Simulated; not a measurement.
# YCuBr3, r2SCAN: a self-consistent calculation at fixed positions

Program: an electronic-structure code (development build), plane waves with its own PAW datasets. The cell is a known structure type with other elements put in, then strained and with its atoms displaced. It was generated, and needn't be a real material.

## Input

Lengths are in Å, energies in eV and positions fractional. Keys for the starting density, mixing and convergence are left out.

```yaml
crystal:
  lattice:
    - [0.018086, 4.769671, 0.063838]
    - [4.840366, 0.018086, -0.033651]
    - [2.471458, 2.313763, -6.044663]
  atoms:
    - { symbol: "Y", position: [0.173792, 0.14702, 0.732968] }
    - { symbol: Cu, position: [0.504581, 0.557326, 0.944716] }
    - { symbol: Br, position: [0.926072, 0.389354, 0.228239] }
    - { symbol: Br, position: [0.423315, 0.937773, 0.22701] }
    - { symbol: Br, position: [0.700089, 0.745765, 0.550324] }
kpoints:
  mp_grid: { grid: [4, 4, 3], shift: [0.0, 0.5, 0.5] }
magnetization:
  spin_polarized: false
scf:
  occupations: { method: fermi_dirac, width: 0.0261 }
  lower_state_search: "off"
hamiltonian:
  pseudopotentials: { kind: paw }
  xc: r2scan
basis:
  ecutwfc: 500
```

## Result

- Free energy: -18870.5986 eV per cell, -3774.1197 eV per atom (its zero depends on the PAW datasets)
- Energy extrapolated to zero smearing: -18870.5942 eV per cell
- Valence electrons: 51
- k-points at the start of the run: 24
- Spin: not polarised

Electrons near each atom are the smooth valence density's integral over a sphere (radii in Å: Y 1.40, Cu 1.40, Br 1.40). The spheres may overlap, only waves up to 11 Å⁻¹ are summed, and the values aren't ionic charges.

| Atom | Electrons |
|---|---|
| Y 1 | 8.53 |
| Cu 2 | 18.17 |
| Br 3 | 6.09 |
| Br 4 | 6.08 |
| Br 5 | 6.08 |

Long-wave Fourier components of the smooth valence density, as its integral over the cell times exp(-iG·r), in electrons:

| h k l | d, Å | Re | Im |
|---|---|---|---|
| 0 0 1 | 6.058 | 11.9 | 4.88 |
| 0 1 1 | 4.516 | -13.8 | -0.28 |
| 1 0 0 | 4.478 | -14.8 | -1.49 |
| 0 1 0 | 4.473 | -10.6 | 3.65 |
| 1 0 1 | 4.397 | -9.95 | -6.10 |
| 1 1 1 | 3.410 | 17.7 | 0.39 |
| 1 -1 0 | 3.384 | 16.4 | 5.45 |
| 1 0 -1 | 3.123 | -16.9 | 1.16 |
| 0 1 2 | 3.123 | -17.0 | 1.68 |
| 0 1 -1 | 3.079 | -13.8 | 4.42 |
| 1 0 2 | 3.042 | -13.9 | -2.21 |
| 0 0 2 | 3.029 | 2.53 | 4.79 |
| 1 -1 -1 | 2.991 | 9.65 | -12.3 |
| 1 1 0 | 2.983 | 5.62 | -15.9 |

This state isn't known to be the ground state.
